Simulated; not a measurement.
# AlSi, PBE: a self-consistent calculation at fixed positions

Program: an electronic-structure code (development build), plane waves with its own PAW datasets. The system is an isolated atom, molecule or cluster in a periodic box.

## Input

Lengths are in Å, energies in eV and positions fractional. Keys for the starting density, mixing and convergence are left out.

```yaml
crystal:
  lattice:
    - [10.757257, 0.0, 0.0]
    - [0.0, 10.000525, 0.0]
    - [0.0, 0.0, 10.538941]
  atoms:
    - { symbol: Al, position: [0.97561, 0.851247, 0.047975] }
    - { symbol: Si, position: [0.065241, 0.790324, 0.2066] }
kpoints:
  mp_grid: { grid: [1, 1, 1], shift: [0.0, 0.0, 0.0] }
magnetization:
  spin_polarized: false
scf:
  occupations: { method: fermi_dirac }
  lower_state_search: "off"
hamiltonian:
  pseudopotentials: { kind: paw }
  xc: pbe
basis:
  ecutwfc: 420
```

## Result

- Free energy: -1166.7677 eV per cell, -583.3838 eV per atom (its zero depends on the PAW datasets)
- Energy extrapolated to zero smearing: -1166.6229 eV per cell
- Valence electrons: 7
- k-points at the start of the run: 1
- Spin: not polarised

Electrons near each atom are the smooth valence density's integral over a sphere (radii in Å: Al 1.40, Si 1.40). The spheres may overlap, only waves up to 11 Å⁻¹ are summed, and the values aren't ionic charges.

| Atom | Electrons |
|---|---|
| Al 1 | 1.99 |
| Si 2 | 3.02 |

Long-wave Fourier components of the smooth valence density, as its integral over the cell times exp(-iG·r), in electrons:

| h k l | d, Å | Re | Im |
|---|---|---|---|
| 1 0 0 | 10.757 | 5.88 | -1.11 |
| 0 0 1 | 10.539 | 3.42 | -4.39 |
| 0 1 0 | 10.001 | 2.35 | 5.49 |
| 1 0 1 | 7.528 | 1.81 | -3.82 |
| 1 0 -1 | 7.528 | 4.01 | 3.50 |
| 1 1 0 | 7.324 | 2.98 | 4.42 |
| 1 -1 0 | 7.324 | 1.01 | -4.79 |
| 0 1 1 | 7.254 | 4.96 | 1.31 |
| 0 1 -1 | 7.254 | -2.20 | 3.79 |
| 1 1 1 | 6.014 | 4.10 | 0.21 |
| 1 1 -1 | 6.014 | -1.40 | 4.18 |
| 1 -1 1 | 6.014 | -2.22 | -2.25 |
| 1 -1 -1 | 6.014 | 4.24 | -2.04 |
| 2 0 0 | 5.379 | 3.47 | -1.47 |

This state isn't known to be the ground state.
